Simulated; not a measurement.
# Co2V4O12, PBE +U: a self-consistent calculation at fixed positions

Program: an electronic-structure code (development build), plane waves with its own PAW datasets. The cell is a known structure type with other elements put in, at an estimated volume. It was generated, and needn't be a real material.

## Input

Lengths are in Å, energies in eV and positions fractional. Keys for the starting density, mixing and convergence are left out.

```yaml
crystal:
  lattice:
    - [2.60479949, 3.53696814, -6.24532476]
    - [4.64708574, -1.76848407, 0.0]
    - [-2.60479949, 3.53696814, 6.24532476]
  atoms:
    - { symbol: Co, position: [0.0, 0.0, 0.0], spin: 3.0 }
    - { symbol: Co, position: [0.5, 0.0, 0.5], spin: -3.0 }
    - { symbol: V, position: [0.2285, 0.6188, 0.5809], spin: 2.0 }
    - { symbol: V, position: [0.7285, 0.6188, 0.0809], spin: -2.0 }
    - { symbol: V, position: [0.2715, 0.3812, 0.9191], spin: 2.0 }
    - { symbol: V, position: [0.7715, 0.3812, 0.4191], spin: -2.0 }
    - { symbol: O, position: [0.27055, 0.314, 0.38645] }
    - { symbol: O, position: [0.77055, 0.314, 0.88645] }
    - { symbol: O, position: [0.22945, 0.686, 0.11355] }
    - { symbol: O, position: [0.72945, 0.686, 0.61355] }
    - { symbol: O, position: [0.3386, 0.9312, 0.627] }
    - { symbol: O, position: [0.8386, 0.9312, 0.127] }
    - { symbol: O, position: [0.1614, 0.0688, 0.873] }
    - { symbol: O, position: [0.6614, 0.0688, 0.373] }
    - { symbol: O, position: [0.06495, 0.3878, 0.62895] }
    - { symbol: O, position: [0.56495, 0.3878, 0.12895] }
    - { symbol: O, position: [0.43505, 0.6122, 0.87105] }
    - { symbol: O, position: [0.93505, 0.6122, 0.37105] }
kpoints:
  mp_grid: { grid: [3, 4, 4], shift: [0.5, 0.5, 0.0] }
magnetization:
  spin_polarized: true
scf:
  occupations: { method: fermi_dirac, width: 0.0249 }
hamiltonian:
  pseudopotentials: { kind: paw }
  xc: pbe
  hubbard:
    projectors: all-electron-ortho-atomic
    sites: [{ species: Co, l: d, u_eff: 3.24 }]
basis:
  ecutwfc: 420
```

## Result

- Free energy: -28715.1175 eV per cell, -1595.2843 eV per atom (its zero depends on the PAW datasets)
- Energy extrapolated to zero smearing: -28715.1175 eV per cell
- Valence electrons: 158
- k-points at the start of the run: 24
- Spin: collinear
- Total spin moment of the cell: about 0.0 μB

Electrons near each atom are the smooth valence density's integral over a sphere (radii in Å: Co 1.39, V 1.40, O 0.95). The spheres may overlap, only waves up to 11 Å⁻¹ are summed, and the values aren't ionic charges. The spin moments are the program's own, from other spheres that don't overlap.

| Atom | Electrons | Spin moment, μB |
|---|---|---|
| Co 1 | 15.99 | 2.59 |
| Co 2 | 15.99 | -2.59 |
| V 3 | 14.37 | -0.01 |
| V 4 | 14.37 | 0.01 |
| V 5 | 14.37 | 0.01 |
| V 6 | 14.37 | -0.01 |
| O 7 | 5.70 | -0.01 |
| O 8 | 5.70 | 0.01 |
| O 9 | 5.70 | 0.01 |
| O 10 | 5.70 | -0.01 |
| O 11 | 5.72 | -0.02 |
| O 12 | 5.72 | 0.02 |
| O 13 | 5.72 | 0.02 |
| O 14 | 5.72 | -0.02 |
| O 15 | 5.77 | 0.00 |
| O 16 | 5.77 | 0.00 |
| O 17 | 5.77 | 0.00 |
| O 18 | 5.77 | 0.00 |

Long-wave Fourier components of the smooth valence density, as its integral over the cell times exp(-iG·r), in electrons:

| h k l | d, Å | Re | Im |
|---|---|---|---|
| 1 0 -1 | 6.245 | -5.53 | 0.00 |
| 1 1 -1 | 4.417 | 27.4 | 0.00 |
| 0 1 0 | 4.289 | -5.95 | 0.00 |
| 1 0 1 | 3.270 | 39.6 | 0.00 |
| 1 -1 1 | 3.270 | 39.6 | 0.00 |
| 2 1 -2 | 3.171 | 58.0 | 0.00 |
| 2 0 -2 | 3.123 | 14.2 | 0.00 |
| 2 0 0 | 3.089 | -20.0 | 0.00 |
| 0 1 -2 | 3.089 | -20.0 | 0.00 |
| 1 -1 -1 | 3.033 | 61.5 | 0.00 |
| 2 -1 0 | 2.736 | 41.0 | 0.00 |
| 0 0 2 | 2.736 | 41.0 | 0.00 |
| 3 0 -1 | 2.445 | 4.93 | 0.00 |
| 1 1 -3 | 2.445 | 4.94 | 0.00 |

This state isn't known to be the ground state.
